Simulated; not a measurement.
# Ba2Ti4O8, PBE +U: a self-consistent calculation at fixed positions

Program: an electronic-structure code (development build), plane waves with its own PAW datasets. The cell is a known structure type with other elements put in, at an estimated volume. It was generated, and needn't be a real material.

## Input

Lengths are in Å, energies in eV and positions fractional. Keys for the starting density, mixing and convergence are left out.

```yaml
crystal:
  lattice:
    - [5.23828269, 0.0, 0.0]
    - [-2.61914185, 4.53648984, 0.0]
    - [0.0, 0.0, 8.800998]
  atoms:
    - { symbol: Ba, position: [0.0, 0.0, 0.25] }
    - { symbol: Ba, position: [0.0, 0.0, 0.75] }
    - { symbol: Ti, position: [0.33333, 0.66667, 0.046] }
    - { symbol: Ti, position: [0.66667, 0.33333, 0.546] }
    - { symbol: Ti, position: [0.33333, 0.66667, 0.454] }
    - { symbol: Ti, position: [0.66667, 0.33333, 0.954] }
    - { symbol: O, position: [0.33333, 0.66667, 0.25] }
    - { symbol: O, position: [0.66667, 0.33333, 0.75] }
    - { symbol: O, position: [0.647, 0.0, 0.0] }
    - { symbol: O, position: [0.647, 0.647, 0.5] }
    - { symbol: O, position: [0.0, 0.647, 0.0] }
    - { symbol: O, position: [0.353, 0.0, 0.5] }
    - { symbol: O, position: [0.353, 0.353, 0.0] }
    - { symbol: O, position: [0.0, 0.353, 0.5] }
kpoints:
  mp_grid: { grid: [4, 4, 2], shift: [0.0, 0.0, 0.5] }
magnetization:
  spin_polarized: true
scf:
  occupations: { method: fermi_dirac }
hamiltonian:
  pseudopotentials: { kind: paw }
  xc: pbe
  hubbard:
    projectors: all-electron-ortho-atomic
    sites: [{ species: Ti, l: d, u_eff: 6.55 }]
basis:
  ecutwfc: 420
```

## Result

- Free energy: -26429.4016 eV per cell, -1887.8144 eV per atom (its zero depends on the PAW datasets)
- Energy extrapolated to zero smearing: -26429.3765 eV per cell
- Valence electrons: 116
- k-points at the start of the run: 16 (the crystal's symmetry wasn't imposed)
- Spin: collinear
- Total spin moment of the cell: about 3.9 μB

Electrons near each atom are the smooth valence density's integral over a sphere (radii in Å: Ba 1.40, Ti 1.40, O 0.95). The spheres may overlap, only waves up to 11 Å⁻¹ are summed, and the values aren't ionic charges. The spin moments are the program's own, from other spheres that don't overlap.

| Atom | Electrons | Spin moment, μB |
|---|---|---|
| Ba 1 | 7.37 | 0.04 |
| Ba 2 | 7.37 | 0.04 |
| Ti 3 | 13.32 | 0.53 |
| Ti 4 | 13.32 | 0.53 |
| Ti 5 | 13.32 | 0.53 |
| Ti 6 | 13.32 | 0.53 |
| O 7 | 5.87 | -0.04 |
| O 8 | 5.87 | -0.04 |
| O 9 | 5.95 | -0.03 |
| O 10 | 5.95 | -0.03 |
| O 11 | 5.95 | -0.02 |
| O 12 | 5.95 | -0.03 |
| O 13 | 5.95 | -0.03 |
| O 14 | 5.95 | -0.02 |

Long-wave Fourier components of the smooth valence density, as its integral over the cell times exp(-iG·r), in electrons:

| h k l | d, Å | Re | Im |
|---|---|---|---|
| 0 1 0 | 4.537 | -14.3 | 0.00 |
| 1 -1 0 | 4.537 | -14.3 | 0.00 |
| 1 0 0 | 4.537 | -14.3 | 0.00 |
| 0 0 2 | 4.401 | 40.5 | 0.00 |
| 0 1 1 | 4.032 | 17.8 | -0.05 |
| 0 1 -1 | 4.032 | -17.8 | -0.05 |
| 1 -1 1 | 4.032 | 17.8 | 0.05 |
| 1 -1 -1 | 4.032 | -17.8 | 0.04 |
| 1 0 1 | 4.032 | -17.8 | 0.00 |
| 1 0 -1 | 4.032 | 17.8 | 0.00 |
| 0 1 2 | 3.159 | -17.4 | 0.04 |
| 0 1 -2 | 3.159 | -17.4 | -0.04 |
| 1 -1 2 | 3.159 | -17.4 | -0.04 |
| 1 -1 -2 | 3.159 | -17.4 | 0.04 |

This state isn't known to be the ground state.
